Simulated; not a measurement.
# CRh2B2Er, a composed functional: a self-consistent calculation at fixed positions

Program: an electronic-structure code (development build), plane waves with its own PAW datasets. The cell is a known structure type with other elements put in, at an estimated volume. It was generated, and needn't be a real material.

## Input

Lengths are in Å, energies in eV and positions fractional. Keys for the starting density, mixing and convergence are left out.

```yaml
crystal:
  lattice:
    - [0.0, 3.73465452, 0.0]
    - [3.73465452, 0.0, 0.0]
    - [1.86732726, 1.86732726, -4.94455399]
  atoms:
    - { symbol: C, position: [0.0, 0.0, 0.0], spin: 0.0 }
    - { symbol: Rh, position: [0.75, 0.25, 0.5], spin: 1.0 }
    - { symbol: Rh, position: [0.25, 0.75, 0.5], spin: 1.0 }
    - { symbol: B, position: [0.14772, 0.14772, 0.70456], spin: 0.0 }
    - { symbol: B, position: [0.85228, 0.85228, 0.29544], spin: 0.0 }
    - { symbol: Er, position: [0.5, 0.5, 0.0], spin: 3.0 }
kpoints:
  mp_grid: { grid: [3, 3, 2], shift: [0, 0, 0] }
magnetization:
  spin_polarized: true
scf:
  occupations: { method: fermi_dirac, width: 0.0674 }
hamiltonian:
  pseudopotentials: { kind: paw }
  xc:
    exchange: hjs_pbesol
    correlation: pbesol
    exx: { coeff: 0.236, omega: 0.245 }
basis:
  ecutwfc: 420
```

## Result

The hybrid ran on the mesh above. Its free energy and density were then corrected to a 5×5×4 mesh, by adding the change that a PBEsol run showed between the two meshes.

- Free energy: -25274.6869 eV per cell, -4212.4478 eV per atom (its zero depends on the PAW datasets)
- Valence electrons: 66
- Spin: collinear
- Total spin moment of the cell: about 3.6 μB

Electrons near each atom are the smooth valence density's integral over a sphere (radii in Å: C 1.06, Rh 1.40, B 1.15, Er 1.40). The spheres may overlap, only waves up to 11 Å⁻¹ are summed, and the values aren't ionic charges. The spin moments are the program's own, from other spheres that don't overlap.

| Atom | Electrons | Spin moment, μB |
|---|---|---|
| C 1 | 4.27 | 0.03 |
| Rh 2 | 16.96 | 0.08 |
| Rh 3 | 16.96 | 0.08 |
| B 4 | 3.67 | 0.00 |
| B 5 | 3.67 | 0.00 |
| Er 6 | 19.81 | 3.01 |

Long-wave Fourier components of the smooth valence density, as its integral over the cell times exp(-iG·r), in electrons:

| h k l | d, Å | Re | Im |
|---|---|---|---|
| 0 0 1 | 4.945 | -8.13 | 0.00 |
| 0 1 0 | 3.494 | -10.9 | 0.00 |
| 0 1 1 | 3.494 | -10.9 | 0.00 |
| 1 0 0 | 3.494 | -10.9 | 0.00 |
| 1 0 1 | 3.494 | -10.9 | 0.00 |
| 1 1 1 | 2.641 | -1.67 | 0.00 |
| 1 -1 0 | 2.641 | -1.70 | 0.00 |
| 0 0 2 | 2.472 | 30.3 | 0.00 |
| 0 1 2 | 2.471 | -12.3 | 0.00 |
| 0 1 -1 | 2.471 | -12.3 | 0.00 |
| 1 0 2 | 2.471 | -12.3 | 0.00 |
| 1 0 -1 | 2.471 | -12.3 | 0.00 |
| 1 1 0 | 2.329 | 29.6 | 0.00 |
| 1 1 2 | 2.329 | 29.6 | 0.00 |

This state isn't known to be the ground state. An open f shell has many self-consistent states, and a run often ends in a higher one.
